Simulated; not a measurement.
# V2Ni4, a composed functional: a self-consistent calculation at fixed positions

Program: an electronic-structure code (development build), plane waves with its own PAW datasets. The cell is strained, with displaced atoms. It was generated, and needn't be a real material.

## Input

Lengths are in Å, energies in eV and positions fractional. Keys for the starting density, mixing and convergence are left out.

```yaml
crystal:
  lattice:
    - [2.490258, 0.004363, 3.39958]
    - [2.539817, 0.029262, -3.435315]
    - [1.295009, 3.64205, -1.731059]
  atoms:
    - { symbol: V, position: [0.977636, 0.002517, 0.002838] }
    - { symbol: V, position: [0.495586, 0.475777, 0.011352] }
    - { symbol: Ni, position: [0.529029, 0.185019, 0.683761] }
    - { symbol: Ni, position: [0.965878, 0.655573, 0.652793] }
    - { symbol: Ni, position: [0.970402, 0.379131, 0.297427] }
    - { symbol: Ni, position: [0.479575, 0.850921, 0.292891] }
kpoints:
  mp_grid: { grid: [3, 3, 3], shift: [0, 0, 0] }
magnetization:
  spin_polarized: false
scf:
  occupations: { method: fermi_dirac }
hamiltonian:
  pseudopotentials: { kind: paw }
  xc: { exchange: pbe, correlation: pbe, exx: { coeff: 0.331 } }
basis:
  ecutwfc: 420
```

## Result

The hybrid ran on the mesh above. Its free energy and density were then corrected to a 5×5×5 mesh, by adding the change that a PBE run showed between the two meshes.

- Free energy: -29169.4983 eV per cell, -4861.5831 eV per atom (its zero depends on the PAW datasets)
- Valence electrons: 98
- k-points at the start of the run: 14
- Spin: not polarised

Electrons near each atom are the smooth valence density's integral over a sphere (radii in Å: V 1.40, Ni 1.38). The spheres may overlap, only waves up to 11 Å⁻¹ are summed, and the values aren't ionic charges.

| Atom | Electrons |
|---|---|
| V 1 | 12.94 |
| V 2 | 12.85 |
| Ni 3 | 18.53 |
| Ni 4 | 18.45 |
| Ni 5 | 18.53 |
| Ni 6 | 18.55 |

Long-wave Fourier components of the smooth valence density, as the integral over the cell of the density times exp(-iG·r), in electrons:

| h k l | d, Å | Re | Im |
|---|---|---|---|
| 1 0 0 | 4.023 | -0.32 | 8.06 |
| 0 0 1 | 3.627 | -3.97 | -3.60 |
| 0 1 1 | 3.579 | 7.33 | -2.40 |
| 0 1 0 | 3.532 | -4.23 | -1.12 |
| 1 -1 -1 | 3.100 | -9.18 | -0.92 |
| 1 -1 0 | 3.083 | -17.4 | -6.62 |
| 1 0 1 | 2.703 | -6.22 | -2.60 |
| 1 0 -1 | 2.685 | 1.22 | -1.27 |
| 1 1 1 | 2.386 | -13.9 | 0.39 |
| 1 1 0 | 2.366 | -10.9 | 1.81 |
| 0 1 2 | 2.094 | 0.99 | 3.39 |
| 1 -2 -1 | 2.086 | -1.33 | 5.04 |
| 0 1 -1 | 2.066 | -0.55 | -2.82 |
| 0 2 1 | 2.039 | 52.3 | -3.42 |

This state isn't known to be the ground state. Spin polarisation was switched off, and a magnetic state may lie much lower.
